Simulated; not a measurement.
# Sr7F16, r2SCAN: a self-consistent calculation at fixed positions

Program: an electronic-structure code (development build), plane waves with its own PAW datasets. The cell is a crystal's, with a point defect. It was generated, and needn't be a real material.

## Input

Lengths are in Å, energies in eV and positions fractional. Keys for the starting density, mixing and convergence are left out.

```yaml
crystal:
  lattice:
    - [0.0, 5.81586947, 5.81586947]
    - [5.81586947, 0.0, 5.81586947]
    - [5.81586947, 5.81586947, 0.0]
  atoms:
    - { symbol: Sr, position: [0.0, 0.0, 0.5] }
    - { symbol: Sr, position: [0.0, 0.5, 0.0] }
    - { symbol: Sr, position: [0.0, 0.5, 0.5] }
    - { symbol: Sr, position: [0.5, 0.0, 0.0] }
    - { symbol: Sr, position: [0.5, 0.0, 0.5] }
    - { symbol: Sr, position: [0.5, 0.5, 0.0] }
    - { symbol: Sr, position: [0.5, 0.5, 0.5] }
    - { symbol: F, position: [0.125288964, 0.125288964, 0.125288964], spin: 0.25 }
    - { symbol: F, position: [0.125288964, 0.125288964, 0.624133109], spin: 0.25 }
    - { symbol: F, position: [0.125288964, 0.624133109, 0.125288964], spin: 0.25 }
    - { symbol: F, position: [0.125, 0.625, 0.625] }
    - { symbol: F, position: [0.624133109, 0.125288964, 0.125288964], spin: 0.25 }
    - { symbol: F, position: [0.625, 0.125, 0.625] }
    - { symbol: F, position: [0.625, 0.625, 0.125] }
    - { symbol: F, position: [0.625, 0.625, 0.625] }
    - { symbol: F, position: [0.375, 0.375, 0.375] }
    - { symbol: F, position: [0.375, 0.375, 0.875] }
    - { symbol: F, position: [0.375, 0.875, 0.375] }
    - { symbol: F, position: [0.375866891, 0.874711036, 0.874711036], spin: 0.25 }
    - { symbol: F, position: [0.875, 0.375, 0.375] }
    - { symbol: F, position: [0.874711036, 0.375866891, 0.874711036], spin: 0.25 }
    - { symbol: F, position: [0.874711036, 0.874711036, 0.375866891], spin: 0.25 }
    - { symbol: F, position: [0.874711036, 0.874711036, 0.874711036], spin: 0.25 }
kpoints:
  mp_grid: { grid: [3, 3, 3], shift: [0.0, 0.0, 0.0] }
magnetization:
  spin_polarized: true
scf:
  occupations: { method: fermi_dirac }
hamiltonian:
  pseudopotentials: { kind: paw }
  xc: r2scan
basis:
  ecutwfc: 500
```

## Result

- Free energy: -37882.0500 eV per cell, -1647.0457 eV per atom (its zero depends on the PAW datasets)
- Energy extrapolated to zero smearing: -37881.8557 eV per cell
- Valence electrons: 182
- k-points at the start of the run: 4
- Spin: collinear
- Total spin moment of the cell: about 2.0 μB

Electrons near each atom are the smooth valence density's integral over a sphere (radii in Å: Sr 1.40, F 0.96). The spheres may overlap, only waves up to 11 Å⁻¹ are summed, and the values aren't ionic charges. The spin moments are the program's own, from other spheres that don't overlap.

| Atom | Electrons | Spin moment, μB |
|---|---|---|
| Sr 1 | 8.03 | 0.00 |
| Sr 2 | 8.03 | 0.00 |
| Sr 3 | 8.03 | 0.00 |
| Sr 4 | 8.03 | 0.00 |
| Sr 5 | 8.03 | 0.00 |
| Sr 6 | 8.03 | 0.00 |
| Sr 7 | 8.03 | 0.00 |
| F 8 | 6.64 | 0.23 |
| F 9 | 6.64 | 0.23 |
| F 10 | 6.64 | 0.23 |
| F 11 | 6.74 | 0.02 |
| F 12 | 6.64 | 0.23 |
| F 13 | 6.74 | 0.02 |
| F 14 | 6.74 | 0.02 |
| F 15 | 6.74 | 0.02 |
| F 16 | 6.74 | 0.02 |
| F 17 | 6.74 | 0.02 |
| F 18 | 6.74 | 0.02 |
| F 19 | 6.64 | 0.23 |
| F 20 | 6.74 | 0.02 |
| F 21 | 6.64 | 0.23 |
| F 22 | 6.64 | 0.23 |
| F 23 | 6.64 | 0.23 |

Long-wave Fourier components of the smooth valence density, as its integral over the cell times exp(-iG·r), in electrons:

| h k l | d, Å | Re | Im |
|---|---|---|---|
| 0 1 0 | 6.716 | -8.15 | 0.00 |
| 1 0 0 | 6.716 | -8.15 | 0.00 |
| 0 0 1 | 6.716 | -8.15 | 0.00 |
| 1 1 1 | 6.716 | -8.15 | 0.00 |
| 0 1 1 | 5.816 | -7.70 | 0.00 |
| 1 0 1 | 5.816 | -7.70 | 0.00 |
| 1 1 0 | 5.816 | -7.70 | 0.00 |
| 0 1 -1 | 4.112 | -6.24 | 0.00 |
| 1 0 -1 | 4.112 | -6.24 | 0.00 |
| 1 1 2 | 4.112 | -6.24 | 0.00 |
| 1 2 1 | 4.112 | -6.24 | 0.00 |
| 1 -1 0 | 4.112 | -6.24 | 0.00 |
| 2 1 1 | 4.112 | -6.24 | 0.00 |
| 0 2 1 | 3.507 | -5.35 | 0.00 |

This state isn't known to be the ground state.
